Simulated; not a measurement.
# FeAl2Se4, PBE with spin-orbit coupling: a self-consistent calculation at fixed positions

Program: an electronic-structure code (development build), plane waves with its own PAW datasets. The cell is a known structure type with other elements put in, at an estimated volume. It was generated, and needn't be a real material.

## Input

Lengths are in Å, energies in eV and positions fractional. Keys for the starting density, mixing and convergence are left out.

```yaml
crystal:
  lattice:
    - [0.0, 5.472845, 0.0]
    - [5.472845, 0.0, 0.0]
    - [2.736423, 2.736423, -5.420136]
  atoms:
    - { symbol: Fe, position: [0.0, 0.0, 0.0], spin: 4, spin_axis: [0.40469, -0.13777, -0.90402] }
    - { symbol: Al, position: [0.75, 0.25, 0.5] }
    - { symbol: Se, position: [0.38, 0.39, 0.74] }
    - { symbol: Se, position: [0.61, 0.12, 0.26] }
    - { symbol: Se, position: [0.88, 0.87, 0.74] }
    - { symbol: Se, position: [0.13, 0.62, 0.26] }
    - { symbol: Al, position: [0.5, 0.5, 0.0] }
kpoints:
  mp_grid: { grid: [4, 4, 4], shift: [0.0, 0.0, 0.0] }
magnetization:
  noncollinear: true
  spin_orbit: true
scf:
  occupations: { method: fermi_dirac, width: 0.0323 }
hamiltonian:
  pseudopotentials: { kind: paw_fr }
  xc: pbe
basis:
  ecutwfc: 420
```

## Result

- Free energy: -27436.8227 eV per cell, -3919.5461 eV per atom (its zero depends on the PAW datasets)
- Energy extrapolated to zero smearing: -27436.8145 eV per cell
- Valence electrons: 86
- k-points at the start of the run: 64
- Spin: spinor wavefunctions
- Total spin moment of the cell: about (3.9, -0.9, 0.2) μB

Electrons near each atom are the smooth valence density's integral over a sphere (radii in Å: Fe 1.40, Al 1.40, Se 1.40). The spheres may overlap, only waves up to 11 Å⁻¹ are summed, and the values aren't ionic charges. The spin moments are the program's own, under a smooth weight round each atom that overlaps its neighbours', so an atom can show some of a neighbour's spin and they needn't add up to the total.

| Atom | Electrons | Spin moment (x, y, z), μB |
|---|---|---|
| Fe 1 | 15.42 | 2.98, -0.66, 0.13 |
| Al 2 | 2.37 | 0.04, -0.01, 0.00 |
| Se 3 | 15.24 | 0.08, -0.02, 0.00 |
| Se 4 | 15.24 | 0.08, -0.02, 0.00 |
| Se 5 | 15.24 | 0.08, -0.02, 0.00 |
| Se 6 | 15.24 | 0.08, -0.02, 0.00 |
| Al 7 | 2.38 | 0.03, -0.01, 0.00 |

Long-wave Fourier components of the smooth valence density, as the integral over the cell of the density times exp(-iG·r), in electrons:

| h k l | d, Å | Re | Im |
|---|---|---|---|
| 0 0 1 | 5.420 | 10.6 | 0.00 |
| 0 1 1 | 4.886 | 11.1 | 0.23 |
| 1 0 1 | 4.886 | 11.1 | -0.23 |
| 0 1 0 | 4.886 | 11.1 | -0.23 |
| 1 0 0 | 4.886 | 11.1 | 0.23 |
| 1 -1 0 | 3.870 | 12.7 | 0.00 |
| 1 1 1 | 3.870 | 12.7 | 0.00 |
| 1 1 2 | 3.150 | 12.8 | -44.9 |
| 1 -1 1 | 3.150 | 12.8 | 44.9 |
| 1 -1 -1 | 3.150 | 12.8 | -44.9 |
| 1 1 0 | 3.150 | 12.8 | 44.9 |
| 0 1 2 | 3.015 | 12.0 | -1.21 |
| 1 0 2 | 3.015 | 12.0 | 1.21 |
| 0 1 -1 | 3.015 | 12.0 | 1.21 |

This state isn't known to be the ground state.
